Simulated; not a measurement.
# La2Cd2Ga3Lu, a composed functional: a self-consistent calculation at fixed positions

Program: an electronic-structure code (development build), plane waves with its own PAW datasets. The cell is a stack of two films. It was generated, and needn't be a real material.

## Input

Lengths are in Å, energies in eV and positions fractional. Keys for the starting density, mixing and convergence are left out.

```yaml
crystal:
  lattice:
    - [4.079676, -0.017429, 0.079517]
    - [-0.017429, 4.051794, -0.131165]
    - [0.25168, -0.415148, 12.519778]
  atoms:
    - { symbol: La, position: [0.268021, 0.854882, 0.07382] }
    - { symbol: La, position: [0.312137, 0.865103, 0.346758] }
    - { symbol: Cd, position: [0.803579, 0.368069, 0.212145] }
    - { symbol: Cd, position: [0.806497, 0.361385, 0.498772] }
    - { symbol: Ga, position: [0.491975, 0.966471, 0.873454] }
    - { symbol: Ga, position: [0.007159, 0.4118, 0.877686] }
    - { symbol: Ga, position: [0.975833, 0.952161, 0.701007] }
    - { symbol: Lu, position: [0.479974, 0.413509, 0.709186] }
kpoints:
  mp_grid: { grid: [5, 5, 2], shift: [0.5, 0.0, 0.5] }
magnetization:
  spin_polarized: false
scf:
  occupations: { method: fermi_dirac }
  lower_state_search: "off"
hamiltonian:
  pseudopotentials: { kind: paw }
  xc: { exchange: slater, correlation: pbe }
basis:
  ecutwfc: 420
```

## Result

- Free energy: -53578.4441 eV per cell, -6697.3055 eV per atom (its zero depends on the PAW datasets)
- Energy extrapolated to zero smearing: -53578.3557 eV per cell
- Valence electrons: 126
- k-points at the start of the run: 25
- Spin: not polarised

Electrons near each atom are the smooth valence density's integral over a sphere (radii in Å: La 1.40, Cd 1.40, Ga 1.40, Lu 1.40). The spheres may overlap, only waves up to 11 Å⁻¹ are summed, and the values aren't ionic charges.

| Atom | Electrons |
|---|---|
| La 1 | 8.25 |
| La 2 | 8.16 |
| Cd 3 | 18.80 |
| Cd 4 | 18.70 |
| Ga 5 | 12.11 |
| Ga 6 | 11.95 |
| Ga 7 | 12.00 |
| Lu 8 | 22.98 |

Long-wave Fourier components of the smooth valence density, as its integral over the cell times exp(-iG·r), in electrons:

| h k l | d, Å | Re | Im |
|---|---|---|---|
| 0 0 1 | 12.493 | -3.59 | 21.4 |
| 0 0 2 | 6.246 | -25.0 | -1.18 |
| 0 0 3 | 4.164 | -11.8 | -1.48 |
| 1 0 0 | 4.077 | -1.63 | 16.4 |
| 0 1 0 | 4.045 | -19.0 | -25.1 |
| 0 1 -1 | 3.924 | 7.18 | 10.2 |
| 1 0 1 | 3.922 | 7.60 | -26.1 |
| 1 0 -1 | 3.832 | -10.7 | -1.45 |
| 0 1 1 | 3.777 | 13.6 | 9.95 |
| 0 1 -2 | 3.501 | 10.9 | -3.41 |
| 1 0 2 | 3.477 | 16.9 | 0.83 |
| 1 0 -2 | 3.355 | 2.53 | 0.94 |
| 0 1 2 | 3.299 | 0.73 | 13.5 |
| 0 0 4 | 3.123 | 11.3 | 29.0 |

This state isn't known to be the ground state.
